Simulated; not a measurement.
# Dy6Au4Pb, PBE: a self-consistent calculation at fixed positions

Program: an electronic-structure code (development build), plane waves with its own PAW datasets. The system is an isolated atom, molecule or cluster in a periodic box.

## Input

Lengths are in Å, energies in eV and positions fractional. Keys for the starting density, mixing and convergence are left out.

```yaml
crystal:
  lattice:
    - [12.329082, 0.0, 0.0]
    - [0.0, 12.619686, 0.0]
    - [0.0, 0.0, 12.327226]
  atoms:
    - { symbol: Dy, position: [0.684938844, 0.366779873, 0.662635906] }
    - { symbol: Dy, position: [0.450361215, 0.29063723, 0.361500195] }
    - { symbol: Dy, position: [0.303394525, 0.408300762, 0.70974307] }
    - { symbol: Au, position: [0.474427971, 0.283530253, 0.603561165] }
    - { symbol: Dy, position: [0.679012572, 0.599081962, 0.355564605] }
    - { symbol: Dy, position: [0.529091062, 0.716469747, 0.696950455] }
    - { symbol: Au, position: [0.709786774, 0.590277316, 0.591006058] }
    - { symbol: Dy, position: [0.290213226, 0.641969931, 0.393550501] }
    - { symbol: Au, position: [0.460026136, 0.516084341, 0.29025693] }
    - { symbol: Pb, position: [0.490593711, 0.506464156, 0.528968659] }
    - { symbol: Au, position: [0.321581975, 0.632007914, 0.634547465] }
kpoints:
  mp_grid: { grid: [1, 1, 1], shift: [0.0, 0.0, 0.0] }
magnetization:
  spin_polarized: false
scf:
  occupations: { method: cold, width: 0.0799 }
  lower_state_search: "off"
hamiltonian:
  pseudopotentials: { kind: paw }
  xc: pbe
basis:
  ecutwfc: 420
```

## Result

- Free energy: -128105.6707 eV per cell, -11645.9701 eV per atom (its zero depends on the PAW datasets)
- Energy extrapolated to zero smearing: -128105.5777 eV per cell
- Valence electrons: 210
- k-points at the start of the run: 1
- Spin: not polarised

Electrons near each atom are the smooth valence density's integral over a sphere (radii in Å: Dy 1.40, Au 1.40, Pb 1.40). The spheres may overlap, only waves up to 11 Å⁻¹ are summed, and the values aren't ionic charges.

| Atom | Electrons |
|---|---|
| Dy 1 | 17.83 |
| Dy 2 | 17.81 |
| Dy 3 | 17.83 |
| Au 4 | 17.83 |
| Dy 5 | 17.82 |
| Dy 6 | 17.83 |
| Au 7 | 17.81 |
| Dy 8 | 17.83 |
| Au 9 | 17.82 |
| Pb 10 | 12.03 |
| Au 11 | 17.84 |

Long-wave Fourier components of the smooth valence density, as its integral over the cell times exp(-iG·r), in electrons:

| h k l | d, Å | Re | Im |
|---|---|---|---|
| 0 1 0 | 12.620 | -130 | 9.63 |
| 1 0 0 | 12.329 | -127 | -11.3 |
| 0 0 1 | 12.327 | -121 | 31.1 |
| 1 1 0 | 8.819 | 69.8 | 10.6 |
| 1 -1 0 | 8.819 | 72.1 | -3.10 |
| 0 1 1 | 8.818 | 79.3 | -17.7 |
| 0 1 -1 | 8.818 | 69.0 | 4.63 |
| 1 0 1 | 8.717 | 68.7 | -9.13 |
| 1 0 -1 | 8.717 | 74.1 | 13.2 |
| 1 1 1 | 7.173 | -35.5 | -6.63 |
| 1 1 -1 | 7.173 | -48.1 | -5.62 |
| 1 -1 1 | 7.173 | -48.7 | 6.58 |
| 1 -1 -1 | 7.173 | -25.6 | 20.8 |
| 0 2 0 | 6.310 | -4.87 | -29.0 |

A later search on this cell and these settings reached a state 1.1 meV per atom lower, so the state above isn't the ground state.
